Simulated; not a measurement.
# Sm2Ge2Cu2, r2SCAN: a self-consistent calculation at fixed positions

Program: an electronic-structure code (development build), plane waves with its own PAW datasets. The cell is a known structure type with other elements put in, at an estimated volume. It was generated, and needn't be a real material.

## Input

Lengths are in Å, energies in eV and positions fractional. Keys for the starting density, mixing and convergence are left out.

```yaml
crystal:
  lattice:
    - [4.12762723, 0.0, 0.0]
    - [0.0, 4.12762723, 0.0]
    - [0.0, 0.0, 7.76006392]
  atoms:
    - { symbol: Sm, position: [0.25, 0.25, 0.657], spin: 5.0 }
    - { symbol: Sm, position: [0.75, 0.75, 0.343], spin: 5.0 }
    - { symbol: Ge, position: [0.25, 0.25, 0.254] }
    - { symbol: Ge, position: [0.75, 0.75, 0.746] }
    - { symbol: Cu, position: [0.75, 0.25, 0.0], spin: 1.0 }
    - { symbol: Cu, position: [0.25, 0.75, 0.0], spin: 1.0 }
kpoints:
  mp_grid: { grid: [4, 4, 3], shift: [0.5, 0.5, 0.5] }
magnetization:
  spin_polarized: true
scf:
  occupations: { method: fermi_dirac, width: 0.127 }
hamiltonian:
  pseudopotentials: { kind: paw }
  xc: r2scan
basis:
  ecutwfc: 500
```

## Result

- Free energy: -38386.7022 eV per cell, -6397.7837 eV per atom (its zero depends on the PAW datasets)
- Energy extrapolated to zero smearing: -38386.5063 eV per cell
- Valence electrons: 98
- k-points at the start of the run: 24 (the crystal's symmetry wasn't imposed)
- Spin: collinear
- Total spin moment of the cell: about 11.4 μB

Electrons near each atom are the smooth valence density's integral over a sphere (radii in Å: Sm 1.40, Ge 1.40, Cu 1.40). The spheres may overlap, only waves up to 11 Å⁻¹ are summed, and the values aren't ionic charges. The spin moments are the program's own, from other spheres that don't overlap.

| Atom | Electrons | Spin moment, μB |
|---|---|---|
| Sm 1 | 13.74 | 5.49 |
| Sm 2 | 13.74 | 5.49 |
| Ge 3 | 13.00 | -0.03 |
| Ge 4 | 13.00 | -0.03 |
| Cu 5 | 18.18 | -0.03 |
| Cu 6 | 18.18 | -0.03 |

Long-wave Fourier components of the smooth valence density, as the integral over the cell of the density times exp(-iG·r), in electrons:

| h k l | d, Å | Re | Im |
|---|---|---|---|
| 0 0 1 | 7.760 | 20.0 | 0.00 |
| 0 0 2 | 3.880 | 1.48 | 0.00 |
| 0 1 1 | 3.644 | -4.47 | 0.00 |
| 0 1 -1 | 3.644 | 4.47 | 0.00 |
| 1 0 1 | 3.644 | -4.47 | 0.00 |
| 1 0 -1 | 3.644 | 4.47 | 0.00 |
| 1 1 0 | 2.919 | -7.11 | 0.00 |
| 1 -1 0 | 2.919 | 7.12 | 0.00 |
| 0 1 2 | 2.827 | -14.1 | 0.00 |
| 0 1 -2 | 2.827 | 14.1 | 0.00 |
| 1 0 2 | 2.827 | -14.1 | 0.00 |
| 1 0 -2 | 2.827 | 14.1 | 0.00 |
| 1 1 1 | 2.732 | 37.1 | 0.00 |
| 1 1 -1 | 2.732 | 37.1 | 0.00 |

This state isn't known to be the ground state. An open f shell has many self-consistent states, and a run often ends in a higher one.
